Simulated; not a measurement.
# K4Ge2As4, a composed functional: a self-consistent calculation at fixed positions

Program: an electronic-structure code (development build), plane waves with its own PAW datasets. The cell is disordered. It was generated, and needn't be a real material.

## Input

Lengths are in Å, energies in eV and positions fractional. Keys for the starting density, mixing and convergence are left out.

```yaml
crystal:
  lattice:
    - [6.934799, 0.68425, 1.419743]
    - [0.18654, 6.299122, 0.255268]
    - [-0.732514, -0.681575, 7.853474]
  atoms:
    - { symbol: K, position: [0.141087, 0.980679, 0.897888] }
    - { symbol: K, position: [0.668296, 0.712924, 0.805806] }
    - { symbol: K, position: [0.454548, 0.218871, 0.544176] }
    - { symbol: K, position: [0.091688, 0.707586, 0.453396] }
    - { symbol: Ge, position: [0.902883, 0.255275, 0.619021] }
    - { symbol: Ge, position: [0.104434, 0.190279, 0.296153] }
    - { symbol: As, position: [0.634494, 0.225682, 0.941654] }
    - { symbol: As, position: [0.304777, 0.511492, 0.042526] }
    - { symbol: As, position: [0.45558, 0.91679, 0.185262] }
    - { symbol: As, position: [0.913551, 0.505386, 0.114343] }
kpoints:
  mp_grid: { grid: [3, 3, 3], shift: [0.5, 0.0, 0.0] }
magnetization:
  spin_polarized: false
scf:
  occupations: { method: gaussian, width: 0.0268 }
  lower_state_search: "off"
hamiltonian:
  pseudopotentials: { kind: paw }
  xc:
    exchange: { pbe: { weight: 1.0, kappa: 0.489, mu: 0.1201 } }
    correlation: lda
basis:
  ecutwfc: 420
```

## Result

- Free energy: -34038.6272 eV per cell, -3403.8627 eV per atom (its zero depends on the PAW datasets)
- Energy extrapolated to zero smearing: -34038.6244 eV per cell
- Valence electrons: 124
- k-points at the start of the run: 14
- Spin: not polarised

Electrons near each atom are the smooth valence density's integral over a sphere (radii in Å: K 1.40, Ge 1.40, As 1.40). The spheres may overlap, only waves up to 11 Å⁻¹ are summed, and the values aren't ionic charges.

| Atom | Electrons |
|---|---|
| K 1 | 7.85 |
| K 2 | 7.87 |
| K 3 | 7.84 |
| K 4 | 7.84 |
| Ge 5 | 12.63 |
| Ge 6 | 12.61 |
| As 7 | 13.72 |
| As 8 | 13.74 |
| As 9 | 13.71 |
| As 10 | 13.72 |

Long-wave Fourier components of the smooth valence density, as its integral over the cell times exp(-iG·r), in electrons:

| h k l | d, Å | Re | Im |
|---|---|---|---|
| 0 0 1 | 7.862 | 23.3 | -12.4 |
| 1 0 0 | 7.008 | 5.79 | -5.37 |
| 0 1 0 | 6.239 | -3.80 | -21.6 |
| 1 0 1 | 5.534 | -36.8 | -3.16 |
| 0 1 -1 | 5.043 | -16.8 | 6.00 |
| 1 1 0 | 5.018 | -4.68 | -12.3 |
| 1 0 -1 | 4.974 | 4.59 | 5.27 |
| 0 1 1 | 4.744 | -5.65 | 8.32 |
| 1 -1 0 | 4.369 | -20.7 | 2.09 |
| 1 1 1 | 4.281 | -9.18 | 25.6 |
| 1 1 -1 | 4.181 | 9.36 | -15.0 |
| 1 -1 1 | 4.012 | -2.38 | 7.56 |
| 0 0 2 | 3.931 | 11.2 | -12.9 |
| 1 -1 -1 | 3.651 | -12.1 | -8.13 |

This state isn't known to be the ground state.
